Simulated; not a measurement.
# Sr2GaTaN6, r2SCAN: a self-consistent calculation at fixed positions

Program: an electronic-structure code (development build), plane waves with its own PAW datasets. The cell is a known structure type with other elements put in, at an estimated volume. It was generated, and needn't be a real material.

## Input

Lengths are in Å, energies in eV and positions fractional. Keys for the starting density, mixing and convergence are left out.

```yaml
crystal:
  lattice:
    - [0.0, 5.707696, 0.0]
    - [5.707696, 0.0, 0.0]
    - [2.853848, 2.853848, -4.041117]
  atoms:
    - { symbol: Sr, position: [0.75, 0.25, 0.5] }
    - { symbol: Sr, position: [0.25, 0.75, 0.5] }
    - { symbol: Ga, position: [0.0, 0.0, 0.0] }
    - { symbol: Ta, position: [0.5, 0.5, 0.0] }
    - { symbol: "N", position: [0.2499, 0.2499, 0.5002] }
    - { symbol: "N", position: [0.7501, 0.7501, 0.4998] }
    - { symbol: "N", position: [0.2327, 0.2671, 0.0] }
    - { symbol: "N", position: [0.2671, 0.7673, 0.0] }
    - { symbol: "N", position: [0.7673, 0.7329, 0.0] }
    - { symbol: "N", position: [0.7329, 0.2327, 0.0] }
kpoints:
  mp_grid: { grid: [4, 4, 5], shift: [0.5, 0.5, 0.5] }
magnetization:
  spin_polarized: false
scf:
  occupations: { method: cold, width: 0.0417 }
  lower_state_search: "off"
hamiltonian:
  pseudopotentials: { kind: paw }
  xc: r2scan
basis:
  ecutwfc: 500
```

## Result

- Free energy: -23154.4631 eV per cell, -2315.4463 eV per atom (its zero depends on the PAW datasets)
- Energy extrapolated to zero smearing: -23154.4639 eV per cell
- Valence electrons: 76
- k-points at the start of the run: 40
- Spin: not polarised

Electrons near each atom are the smooth valence density's integral over a sphere (radii in Å: Sr 1.40, Ga 1.40, Ta 1.40, N 1.02). The spheres may overlap, only waves up to 11 Å⁻¹ are summed, and the values aren't ionic charges.

| Atom | Electrons |
|---|---|
| Sr 1 | 8.04 |
| Sr 2 | 8.04 |
| Ga 3 | 12.89 |
| Ta 4 | 12.00 |
| N 5 | 4.75 |
| N 6 | 4.75 |
| N 7 | 4.75 |
| N 8 | 4.75 |
| N 9 | 4.75 |
| N 10 | 4.75 |

Long-wave Fourier components of the smooth valence density, as its integral over the cell times exp(-iG·r), in electrons:

| h k l | d, Å | Re | Im |
|---|---|---|---|
| 0 1 0 | 4.662 | 1.43 | 0.00 |
| 0 1 1 | 4.662 | 1.43 | 0.00 |
| 1 0 0 | 4.662 | 1.43 | 0.00 |
| 1 0 1 | 4.662 | 1.43 | 0.00 |
| 0 0 1 | 4.041 | 14.6 | 0.00 |
| 1 1 1 | 4.036 | 14.4 | 0.00 |
| 1 -1 0 | 4.036 | 14.4 | 0.00 |
| 1 1 0 | 2.856 | 16.9 | 0.00 |
| 1 1 2 | 2.856 | 16.9 | 0.00 |
| 1 -1 1 | 2.856 | 16.9 | 0.00 |
| 1 -1 -1 | 2.856 | 16.9 | 0.00 |
| 0 2 1 | 2.854 | 17.4 | 0.00 |
| 2 0 1 | 2.854 | 17.4 | 0.00 |
| 0 1 2 | 2.436 | 3.10 | 0.00 |

This state isn't known to be the ground state.
